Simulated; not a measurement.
# Ba2O6NaOs, BLYP: a self-consistent calculation at fixed positions

Program: an electronic-structure code (development build), plane waves with its own PAW datasets. The cell is a slab in vacuum. It was generated, and needn't be a real material.

## Input

Lengths are in Å, energies in eV and positions fractional. Keys for the starting density, mixing and convergence are left out.

```yaml
crystal:
  lattice:
    - [5.971642, 0.0, 0.0]
    - [-3.046381, -5.103688, 0.0]
    - [0.0, 0.0, 20.8155125]
  atoms:
    - { symbol: Ba, position: [0.247759, 0.651585, 0.4219477] }
    - { symbol: Ba, position: [0.968283, 0.056496, 0.54162658] }
    - { symbol: O, position: [0.806409, 0.162042, 0.4083493] }
    - { symbol: O, position: [0.437058, 0.014088, 0.53487736] }
    - { symbol: O, position: [0.399037, 0.547432, 0.53973793] }
    - { symbol: O, position: [0.823059, 0.746043, 0.41430297] }
    - { symbol: O, position: [0.291091, 0.262928, 0.41477557] }
    - { symbol: O, position: [0.941503, 0.505928, 0.53021668] }
    - { symbol: Na, position: [0.639933, 0.39054, 0.47506854] }
    - { symbol: Os, position: [0.2837, 0.683574, 0.5916507] }
kpoints:
  mp_grid: { grid: [4, 4, 1], shift: [0.0, 0.5, 0.0] }
magnetization:
  spin_polarized: false
scf:
  occupations: { method: fermi_dirac }
  lower_state_search: "off"
hamiltonian:
  pseudopotentials: { kind: paw }
  xc: blyp
efield:
  axis: 3
  dipole_correction: true
basis:
  ecutwfc: 420
```

## Result

- Free energy: -28243.2072 eV per cell, -2824.3207 eV per atom (its zero depends on the PAW datasets)
- Energy extrapolated to zero smearing: -28242.9387 eV per cell
- Valence electrons: 81
- k-points at the start of the run: 8
- Spin: not polarised

Electrons near each atom are the smooth valence density's integral over a sphere (radii in Å: Ba 1.40, O 0.95, Na 1.40, Os 1.40). The spheres may overlap, only waves up to 11 Å⁻¹ are summed, and the values aren't ionic charges.

| Atom | Electrons |
|---|---|
| Ba 1 | 7.37 |
| Ba 2 | 7.32 |
| O 3 | 5.27 |
| O 4 | 5.50 |
| O 5 | 5.80 |
| O 6 | 5.29 |
| O 7 | 5.35 |
| O 8 | 5.53 |
| Na 9 | 8.81 |
| Os 10 | 15.19 |

Long-wave Fourier components of the smooth valence density, as the integral over the cell of the density times exp(-iG·r), in electrons:

| h k l | d, Å | Re | Im |
|---|---|---|---|
| 0 0 1 | 20.816 | -72.8 | -0.46 |
| 0 0 2 | 10.408 | 51.1 | 0.30 |
| 0 0 3 | 6.939 | -23.8 | 1.05 |
| 0 0 4 | 5.204 | -0.50 | -3.83 |
| 1 -1 0 | 5.181 | -9.99 | 7.21 |
| 1 0 0 | 5.128 | -2.71 | -10.1 |
| 0 1 0 | 5.104 | -12.0 | 6.19 |
| 1 -1 1 | 5.028 | 4.54 | -11.6 |
| 1 -1 -1 | 5.028 | 12.7 | 1.42 |
| 1 0 1 | 4.979 | 10.6 | 6.02 |
| 1 0 -1 | 4.979 | -5.12 | 10.0 |
| 0 1 1 | 4.957 | 4.05 | -5.60 |
| 0 1 -1 | 4.957 | 17.9 | -3.30 |
| 1 -1 2 | 4.638 | 1.94 | 10.5 |

This state isn't known to be the ground state.
